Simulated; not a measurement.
# Cd2Zr2, r2SCAN: a self-consistent calculation at fixed positions

Program: an electronic-structure code (development build), plane waves with its own PAW datasets. The cell is a known structure type with other elements put in, then strained and with its atoms displaced. It was generated, and needn't be a real material.

## Input

Lengths are in Å, energies in eV and positions fractional. Keys for the starting density, mixing and convergence are left out.

```yaml
crystal:
  lattice:
    - [3.555047, 0.117292, -0.07856]
    - [0.117292, 3.46079, 0.004101]
    - [-0.149576, 0.007809, 6.8807]
  atoms:
    - { symbol: Cd, position: [0.151326, 0.523675, 0.104469] }
    - { symbol: Cd, position: [0.411325, 0.974799, 0.902068] }
    - { symbol: Zr, position: [0.14156, 0.402125, 0.618704] }
    - { symbol: Zr, position: [0.566063, 0.942114, 0.371977] }
kpoints:
  mp_grid: { grid: [5, 5, 3], shift: [0.5, 0.5, 0.0] }
magnetization:
  spin_polarized: false
scf:
  occupations: { method: fermi_dirac, width: 0.045 }
  lower_state_search: "off"
hamiltonian:
  pseudopotentials: { kind: paw }
  xc: r2scan
basis:
  ecutwfc: 500
```

## Result

- Free energy: -24924.0442 eV per cell, -6231.0110 eV per atom (its zero depends on the PAW datasets)
- Energy extrapolated to zero smearing: -24924.0354 eV per cell
- Valence electrons: 64
- k-points at the start of the run: 38
- Spin: not polarised

Electrons near each atom are the smooth valence density's integral over a sphere (radii in Å: Cd 1.40, Zr 1.40). The spheres may overlap, only waves up to 11 Å⁻¹ are summed, and the values aren't ionic charges.

| Atom | Electrons |
|---|---|
| Cd 1 | 19.15 |
| Cd 2 | 19.20 |
| Zr 3 | 10.12 |
| Zr 4 | 10.07 |

Long-wave Fourier components of the smooth valence density, as its integral over the cell times exp(-iG·r), in electrons:

| h k l | d, Å | Re | Im |
|---|---|---|---|
| 0 0 1 | 6.876 | 14.8 | -1.04 |
| 1 0 0 | 3.546 | -6.02 | -22.7 |
| 0 1 0 | 3.455 | 0.79 | 2.99 |
| 0 0 2 | 3.438 | 9.02 | -0.33 |
| 1 0 -1 | 3.210 | -4.66 | -8.27 |
| 1 0 1 | 3.097 | 0.20 | -18.1 |
| 0 1 1 | 3.093 | 3.97 | 13.2 |
| 0 1 -1 | 3.082 | -3.93 | -4.27 |
| 1 1 0 | 2.562 | -23.6 | 4.32 |
| 1 0 -2 | 2.525 | 7.70 | 18.3 |
| 0 1 2 | 2.442 | -3.76 | 30.0 |
| 0 1 -2 | 2.432 | 4.54 | -28.4 |
| 1 1 -1 | 2.423 | -14.7 | 2.44 |
| 1 0 2 | 2.416 | -9.53 | -26.7 |

This state isn't known to be the ground state.
